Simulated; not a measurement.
# AlCl, PBE: a self-consistent calculation at fixed positions

Program: an electronic-structure code (development build), plane waves with its own PAW datasets. The cell is a known structure type with other elements put in, at an estimated volume. It was generated, and needn't be a real material.

## Input

Lengths are in Å, energies in eV and positions fractional. Keys for the starting density, mixing and convergence are left out.

```yaml
crystal:
  lattice:
    - [0.0, 2.79936, 2.79936]
    - [2.79936, 0.0, 2.79936]
    - [2.79936, 2.79936, 0.0]
  atoms:
    - { symbol: Al, position: [0.0, 0.0, 0.0] }
    - { symbol: Cl, position: [0.5, 0.5, 0.5] }
kpoints:
  mp_grid: { grid: [6, 6, 6], shift: [0.0, 0.0, 0.0] }
magnetization:
  spin_polarized: false
scf:
  occupations: { method: fermi_dirac, width: 0.0364 }
  lower_state_search: "off"
hamiltonian:
  pseudopotentials: { kind: paw }
  xc: pbe
basis:
  ecutwfc: 420
```

## Result

- Free energy: -1617.2581 eV per cell, -808.6290 eV per atom (its zero depends on the PAW datasets)
- Energy extrapolated to zero smearing: -1617.2581 eV per cell
- Valence electrons: 10
- k-points at the start of the run: 16
- Spin: not polarised

Electrons near each atom are the smooth valence density's integral over a sphere (radii in Å: Al 1.40, Cl 1.28). The spheres may overlap, only waves up to 11 Å⁻¹ are summed, and the values aren't ionic charges.

| Atom | Electrons |
|---|---|
| Al 1 | 1.74 |
| Cl 2 | 6.22 |

Long-wave Fourier components of the smooth valence density, as its integral over the cell times exp(-iG·r), in electrons:

| h k l | d, Å | Re | Im |
|---|---|---|---|
| 0 1 0 | 3.232 | -3.20 | 0.00 |
| 1 0 0 | 3.232 | -3.20 | 0.00 |
| 0 0 1 | 3.232 | -3.20 | 0.00 |
| 1 1 1 | 3.232 | -3.20 | 0.00 |
| 0 1 1 | 2.799 | 3.52 | 0.00 |
| 1 0 1 | 2.799 | 3.52 | 0.00 |
| 1 1 0 | 2.799 | 3.52 | 0.00 |
| 1 -1 0 | 1.979 | 1.26 | 0.00 |
| 0 1 -1 | 1.979 | 1.26 | 0.00 |
| 1 0 -1 | 1.979 | 1.26 | 0.00 |
| 1 2 1 | 1.979 | 1.26 | 0.00 |
| 2 1 1 | 1.979 | 1.26 | 0.00 |
| 1 1 2 | 1.979 | 1.26 | 0.00 |
| 1 -1 1 | 1.688 | -0.73 | 0.00 |

This state isn't known to be the ground state.
